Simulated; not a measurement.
# Tl8PdGa2, PBE: a self-consistent calculation at fixed positions

Program: an electronic-structure code (development build), plane waves with its own PAW datasets. The cell is a known structure type with other elements put in, then strained and with its atoms displaced. It was generated, and needn't be a real material.

## Input

Lengths are in Å, energies in eV and positions fractional. Keys for the starting density, mixing and convergence are left out.

```yaml
crystal:
  lattice:
    - [6.097662, 3.947014, 0.021784]
    - [6.137875, -4.010102, 0.049296]
    - [0.502684, 0.021705, -7.212642]
  atoms:
    - { symbol: Tl, position: [0.334448, 0.900205, 0.862021] }
    - { symbol: Tl, position: [0.109439, 0.666304, 0.144067] }
    - { symbol: Tl, position: [0.682092, 0.093135, 0.149601] }
    - { symbol: Tl, position: [0.88509, 0.316841, 0.867724] }
    - { symbol: Tl, position: [0.390323, 0.387338, 0.70675] }
    - { symbol: Tl, position: [0.605758, 0.616384, 0.28783] }
    - { symbol: Pd, position: [0.989398, 0.989319, 0.021546] }
    - { symbol: Tl, position: [0.182269, 0.16355, 0.363754] }
    - { symbol: Tl, position: [0.832924, 0.838174, 0.610736] }
    - { symbol: Ga, position: [0.201883, 0.209524, 0.684708] }
    - { symbol: Ga, position: [0.799085, 0.779467, 0.328676] }
kpoints:
  mp_grid: { grid: [3, 3, 3], shift: [0.5, 0.5, 0.5] }
magnetization:
  spin_polarized: false
scf:
  occupations: { method: fermi_dirac }
  lower_state_search: "off"
hamiltonian:
  pseudopotentials: { kind: paw }
  xc: pbe
basis:
  ecutwfc: 420
```

## Result

- Free energy: -106079.7421 eV per cell, -9643.6129 eV per atom (its zero depends on the PAW datasets)
- Energy extrapolated to zero smearing: -106079.6381 eV per cell
- Valence electrons: 148
- k-points at the start of the run: 14
- Spin: not polarised

Electrons near each atom are the smooth valence density's integral over a sphere (radii in Å: Tl 1.40, Pd 1.40, Ga 1.40). The spheres may overlap, only waves up to 11 Å⁻¹ are summed, and the values aren't ionic charges.

| Atom | Electrons |
|---|---|
| Tl 1 | 11.40 |
| Tl 2 | 11.54 |
| Tl 3 | 11.65 |
| Tl 4 | 11.45 |
| Tl 5 | 11.35 |
| Tl 6 | 11.39 |
| Pd 7 | 18.01 |
| Tl 8 | 11.28 |
| Tl 9 | 11.43 |
| Ga 10 | 12.73 |
| Ga 11 | 13.07 |

Long-wave Fourier components of the smooth valence density, as its integral over the cell times exp(-iG·r), in electrons:

| h k l | d, Å | Re | Im |
|---|---|---|---|
| 0 0 1 | 7.215 | 12.9 | -4.27 |
| 0 1 0 | 6.699 | 24.5 | 1.26 |
| 1 0 0 | 6.634 | 22.9 | 1.19 |
| 1 1 0 | 6.105 | -4.03 | 2.38 |
| 1 0 1 | 4.985 | 36.6 | -2.64 |
| 0 1 1 | 4.983 | 38.8 | -2.42 |
| 0 1 -1 | 4.839 | -11.3 | 0.62 |
| 1 1 1 | 4.814 | 43.9 | -1.23 |
| 1 0 -1 | 4.788 | -9.17 | 2.80 |
| 1 1 -1 | 4.521 | 23.7 | -0.22 |
| 1 -1 0 | 3.978 | 38.0 | 0.62 |
| 1 2 0 | 3.639 | -13.3 | 0.57 |
| 2 1 0 | 3.608 | -12.3 | 6.40 |
| 0 0 2 | 3.608 | -20.1 | -2.45 |

This state isn't known to be the ground state.
